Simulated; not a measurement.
# BrCu, a composed functional: a self-consistent calculation at fixed positions

Program: an electronic-structure code (development build), plane waves with its own PAW datasets. The cell matches entry 1541526 of the Crystallography Open Database, at 0.966 times its volume per atom.

## Input

Lengths are in Å, energies in eV and positions fractional. Keys for the starting density, mixing and convergence are left out.

```yaml
crystal:
  lattice:
    - [0.0, 2.80958881, 2.80958881]
    - [2.80958881, 0.0, 2.80958881]
    - [2.80958881, 2.80958881, 0.0]
  atoms:
    - { symbol: Br, position: [0.0, 0.0, 0.0] }
    - { symbol: Cu, position: [0.25, 0.25, 0.25] }
kpoints:
  mp_grid: { grid: [6, 6, 6], shift: [0.0, 0.0, 0.0] }
magnetization:
  spin_polarized: false
scf:
  occupations: { method: fermi_dirac }
  lower_state_search: "off"
hamiltonian:
  pseudopotentials: { kind: paw }
  xc: { exchange: rpw86, correlation: lda }
basis:
  ecutwfc: 420
```

## Result

- Free energy: -9543.5490 eV per cell, -4771.7745 eV per atom (its zero depends on the PAW datasets)
- Energy extrapolated to zero smearing: -9543.5485 eV per cell
- Valence electrons: 26
- k-points at the start of the run: 16
- Spin: not polarised

Electrons near each atom are the smooth valence density's integral over a sphere (radii in Å: Br 1.40, Cu 1.40). The spheres may overlap, only waves up to 11 Å⁻¹ are summed, and the values aren't ionic charges.

| Atom | Electrons |
|---|---|
| Br 1 | 6.28 |
| Cu 2 | 18.50 |

Long-wave Fourier components of the smooth valence density, as its integral over the cell times exp(-iG·r), in electrons:

| h k l | d, Å | Re | Im |
|---|---|---|---|
| 0 0 1 | 3.244 | 3.27 | -15.1 |
| 0 1 0 | 3.244 | 3.27 | -15.1 |
| 1 0 0 | 3.244 | 3.27 | -15.1 |
| 1 1 1 | 3.244 | 3.27 | 15.1 |
| 0 1 1 | 2.810 | -11.7 | 0.00 |
| 1 0 1 | 2.810 | -11.7 | 0.00 |
| 1 1 0 | 2.810 | -11.7 | 0.00 |
| 1 2 1 | 1.987 | 12.2 | 0.00 |
| 2 1 1 | 1.987 | 12.2 | 0.00 |
| 0 1 -1 | 1.987 | 12.2 | 0.00 |
| 1 0 -1 | 1.987 | 12.2 | 0.00 |
| 1 1 2 | 1.987 | 12.2 | 0.00 |
| 1 -1 0 | 1.987 | 12.2 | 0.00 |
| 0 1 2 | 1.694 | 0.17 | 9.90 |

This state isn't known to be the ground state.
